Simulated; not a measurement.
# N2F6H6B2, r2SCAN: a self-consistent calculation at fixed positions

Program: an electronic-structure code (development build), plane waves with its own PAW datasets. The cell is a known structure type with other elements put in, at an estimated volume. It was generated, and needn't be a real material.

## Input

Lengths are in Å, energies in eV and positions fractional. Keys for the starting density, mixing and convergence are left out.

```yaml
crystal:
  lattice:
    - [-5.163064, 0.0, 0.0]
    - [0.0, -5.163064, 0.0]
    - [0.0, 2.581532, 4.676716]
  atoms:
    - { symbol: "N", position: [0.769, 0.34, 0.18] }
    - { symbol: "N", position: [0.231, 0.84, 0.18] }
    - { symbol: F, position: [0.7237, 0.958, 0.416] }
    - { symbol: F, position: [0.2763, 0.458, 0.416] }
    - { symbol: F, position: [0.5, 0.4076, 0.8152] }
    - { symbol: F, position: [0.5, 0.9076, 0.8152] }
    - { symbol: H, position: [0.717293, 0.545503, 0.270156] }
    - { symbol: H, position: [0.282707, 0.724653, 0.270156] }
    - { symbol: H, position: [0.282707, 0.045503, 0.270156] }
    - { symbol: H, position: [0.717293, 0.224653, 0.270156] }
    - { symbol: B, position: [0.7495, 0.1532, 0.8064] }
    - { symbol: B, position: [0.2505, 0.6532, 0.8064] }
    - { symbol: H, position: [0.935, 0.367, 0.234] }
    - { symbol: H, position: [0.065, 0.867, 0.234] }
    - { symbol: F, position: [0.0, 0.3878, 0.7756] }
    - { symbol: F, position: [0.0, 0.8878, 0.7756] }
kpoints:
  mp_grid: { grid: [4, 4, 4], shift: [0.0, 0.0, 0.5] }
magnetization:
  spin_polarized: false
scf:
  occupations: { method: fermi_dirac, width: 0.011 }
  lower_state_search: "off"
hamiltonian:
  pseudopotentials: { kind: paw }
  xc: r2scan
basis:
  ecutwfc: 500
```

## Result

- Free energy: -6037.3319 eV per cell, -377.3332 eV per atom (its zero depends on the PAW datasets)
- Energy extrapolated to zero smearing: -6037.3319 eV per cell
- Valence electrons: 64
- k-points at the start of the run: 18
- Spin: not polarised

Electrons near each atom are the smooth valence density's integral over a sphere (radii in Å: N 1.02, F 0.96, H 0.66, B 1.15). The spheres may overlap, only waves up to 11 Å⁻¹ are summed, and the values aren't ionic charges.

| Atom | Electrons |
|---|---|
| N 1 | 5.77 |
| N 2 | 5.77 |
| F 3 | 6.69 |
| F 4 | 6.69 |
| F 5 | 6.72 |
| F 6 | 6.72 |
| H 7 | 1.05 |
| H 8 | 1.05 |
| H 9 | 1.05 |
| H 10 | 1.05 |
| B 11 | 2.43 |
| B 12 | 2.43 |
| H 13 | 1.24 |
| H 14 | 1.24 |
| F 15 | 6.72 |
| F 16 | 6.72 |

Long-wave Fourier components of the smooth valence density, as its integral over the cell times exp(-iG·r), in electrons:

| h k l | d, Å | Re | Im |
|---|---|---|---|
| 1 0 0 | 5.163 | -0.35 | 0.00 |
| 0 0 1 | 4.677 | 0.78 | 8.98 |
| 1 0 1 | 3.466 | -0.55 | 0.33 |
| 1 0 -1 | 3.466 | -0.55 | -0.33 |
| 1 1 0 | 3.401 | 6.45 | 7.03 |
| 1 1 -1 | 3.401 | 6.45 | -7.03 |
| 1 -1 0 | 3.401 | -6.45 | 7.03 |
| 1 -1 1 | 3.401 | -6.45 | -7.03 |
| 0 2 -1 | 2.582 | 2.16 | 0.00 |
| 2 0 0 | 2.582 | 2.12 | 0.00 |
| 1 1 1 | 2.371 | 4.79 | -11.9 |
| 1 1 -2 | 2.371 | 4.79 | 11.9 |
| 1 -1 2 | 2.371 | -4.79 | 11.9 |
| 1 -1 -1 | 2.371 | -4.79 | -11.9 |

This state isn't known to be the ground state.
